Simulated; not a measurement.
# La2Ta2S8, PBE: a self-consistent calculation at fixed positions

Program: an electronic-structure code (development build), plane waves with its own PAW datasets. The cell is a known structure type with other elements put in, at an estimated volume. It was generated, and needn't be a real material.

## Input

Lengths are in Å, energies in eV and positions fractional. Keys for the starting density, mixing and convergence are left out.

```yaml
crystal:
  lattice:
    - [4.665128, 0.0, 0.0]
    - [2.332564, -8.747457, 0.0]
    - [0.0, 0.0, -6.677839]
  atoms:
    - { symbol: La, position: [0.16901, 0.66198, 0.8232] }
    - { symbol: La, position: [0.83099, 0.33802, 0.3232] }
    - { symbol: Ta, position: [0.41567, 0.16866, 0.7906] }
    - { symbol: Ta, position: [0.58433, 0.83134, 0.2906] }
    - { symbol: S, position: [0.30386, 0.39228, 0.5848] }
    - { symbol: S, position: [0.69614, 0.60772, 0.0848] }
    - { symbol: S, position: [0.33452, 0.33096, 0.0551] }
    - { symbol: S, position: [0.66548, 0.66904, 0.5551] }
    - { symbol: S, position: [0.46936, 0.06128, 0.4495] }
    - { symbol: S, position: [0.53064, 0.93872, 0.9495] }
    - { symbol: S, position: [0.91366, 0.17268, 0.75] }
    - { symbol: S, position: [0.08634, 0.82732, 0.25] }
kpoints:
  mp_grid: { grid: [4, 2, 3], shift: [0.5, 0.5, 0.0] }
magnetization:
  spin_polarized: false
scf:
  occupations: { method: fermi_dirac, width: 0.083 }
  lower_state_search: "off"
hamiltonian:
  pseudopotentials: { kind: paw }
  xc: pbe
basis:
  ecutwfc: 420
```

## Result

- Free energy: -39596.1017 eV per cell, -3299.6751 eV per atom (its zero depends on the PAW datasets)
- Energy extrapolated to zero smearing: -39596.0994 eV per cell
- Valence electrons: 96
- k-points at the start of the run: 8
- Spin: not polarised

Electrons near each atom are the smooth valence density's integral over a sphere (radii in Å: La 1.40, Ta 1.40, S 1.32). The spheres may overlap, only waves up to 11 Å⁻¹ are summed, and the values aren't ionic charges.

| Atom | Electrons |
|---|---|
| La 1 | 8.12 |
| La 2 | 8.12 |
| Ta 3 | 11.57 |
| Ta 4 | 11.57 |
| S 5 | 5.51 |
| S 6 | 5.51 |
| S 7 | 5.51 |
| S 8 | 5.51 |
| S 9 | 5.53 |
| S 10 | 5.53 |
| S 11 | 5.54 |
| S 12 | 5.54 |

Long-wave Fourier components of the smooth valence density, as its integral over the cell times exp(-iG·r), in electrons:

| h k l | d, Å | Re | Im |
|---|---|---|---|
| 0 1 0 | 8.748 | 2.92 | 0.00 |
| 0 1 1 | 5.308 | 13.0 | 1.94 |
| 0 1 -1 | 5.308 | -13.0 | 1.94 |
| 1 0 0 | 4.508 | -17.7 | 0.00 |
| 1 1 0 | 4.508 | -17.7 | 0.00 |
| 0 2 0 | 4.374 | -16.3 | 0.00 |
| 1 0 1 | 3.736 | 13.5 | -4.91 |
| 1 0 -1 | 3.736 | -13.5 | -4.91 |
| 1 1 1 | 3.736 | -13.5 | 4.91 |
| 1 1 -1 | 3.736 | 13.5 | 4.91 |
| 0 2 1 | 3.659 | 24.3 | -3.41 |
| 0 2 -1 | 3.659 | -24.3 | -3.41 |
| 1 2 0 | 3.643 | -3.44 | 0.00 |
| 1 -1 0 | 3.643 | -3.44 | 0.00 |

This state isn't known to be the ground state.
